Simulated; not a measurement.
# Lu2Ga2Au2, r2SCANh: a self-consistent calculation at fixed positions

Program: an electronic-structure code (development build), plane waves with its own PAW datasets. The cell is a known structure type with other elements put in, then strained and with its atoms displaced. It was generated, and needn't be a real material.

## Input

Lengths are in Å, energies in eV and positions fractional. Keys for the starting density, mixing and convergence are left out.

```yaml
crystal:
  lattice:
    - [2.072597, 3.605916, -0.026537]
    - [-2.408503, 3.799851, -0.049643]
    - [0.038724, -0.07371, 7.425691]
  atoms:
    - { symbol: Lu, position: [0.990478, 0.994396, 0.994721] }
    - { symbol: Lu, position: [0.986272, 0.000632, 0.501104] }
    - { symbol: Ga, position: [0.341229, 0.325098, 0.294933] }
    - { symbol: Ga, position: [0.342746, 0.319499, 0.708476] }
    - { symbol: Au, position: [0.653101, 0.66528, 0.214678] }
    - { symbol: Au, position: [0.667892, 0.655913, 0.772331] }
kpoints:
  mp_grid: { grid: [3, 3, 2], shift: [0, 0, 0] }
magnetization:
  spin_polarized: false
scf:
  occupations: { method: fermi_dirac }
hamiltonian:
  pseudopotentials: { kind: paw }
  xc: r2scanh
basis:
  ecutwfc: 500
```

## Result

The hybrid ran on the mesh above. Its free energy and density were then corrected to a 5×5×3 mesh, by adding the change that an r2SCAN run showed between the two meshes.

- Free energy: -63392.5064 eV per cell, -10565.4177 eV per atom (its zero depends on the PAW datasets)
- Valence electrons: 114
- k-points at the start of the run: 10
- Spin: not polarised

Electrons near each atom are the smooth valence density's integral over a sphere (radii in Å: Lu 1.40, Ga 1.40, Au 1.40). The spheres may overlap, only waves up to 11 Å⁻¹ are summed, and the values aren't ionic charges.

| Atom | Electrons |
|---|---|
| Lu 1 | 22.74 |
| Lu 2 | 22.78 |
| Ga 3 | 12.22 |
| Ga 4 | 12.28 |
| Au 5 | 18.05 |
| Au 6 | 18.08 |

Long-wave Fourier components of the smooth valence density, as its integral over the cell times exp(-iG·r), in electrons:

| h k l | d, Å | Re | Im |
|---|---|---|---|
| 0 0 1 | 7.424 | -0.25 | 1.24 |
| 0 1 0 | 3.981 | 14.9 | 6.17 |
| 0 0 2 | 3.712 | -4.78 | -0.74 |
| 1 1 0 | 3.692 | 15.7 | -4.06 |
| 1 0 0 | 3.681 | 12.3 | 9.08 |
| 0 1 -1 | 3.536 | -0.66 | 9.39 |
| 0 1 1 | 3.482 | 0.20 | 9.85 |
| 1 1 -1 | 3.332 | 0.68 | -8.41 |
| 1 0 -1 | 3.301 | 1.23 | 6.18 |
| 1 0 1 | 3.295 | -0.43 | 9.18 |
| 1 1 1 | 3.280 | 0.67 | -8.28 |
| 0 1 -2 | 2.740 | 47.8 | -4.36 |
| 0 1 2 | 2.690 | 50.5 | -1.72 |
| 1 1 -2 | 2.644 | 49.1 | 6.37 |

This state isn't known to be the ground state.
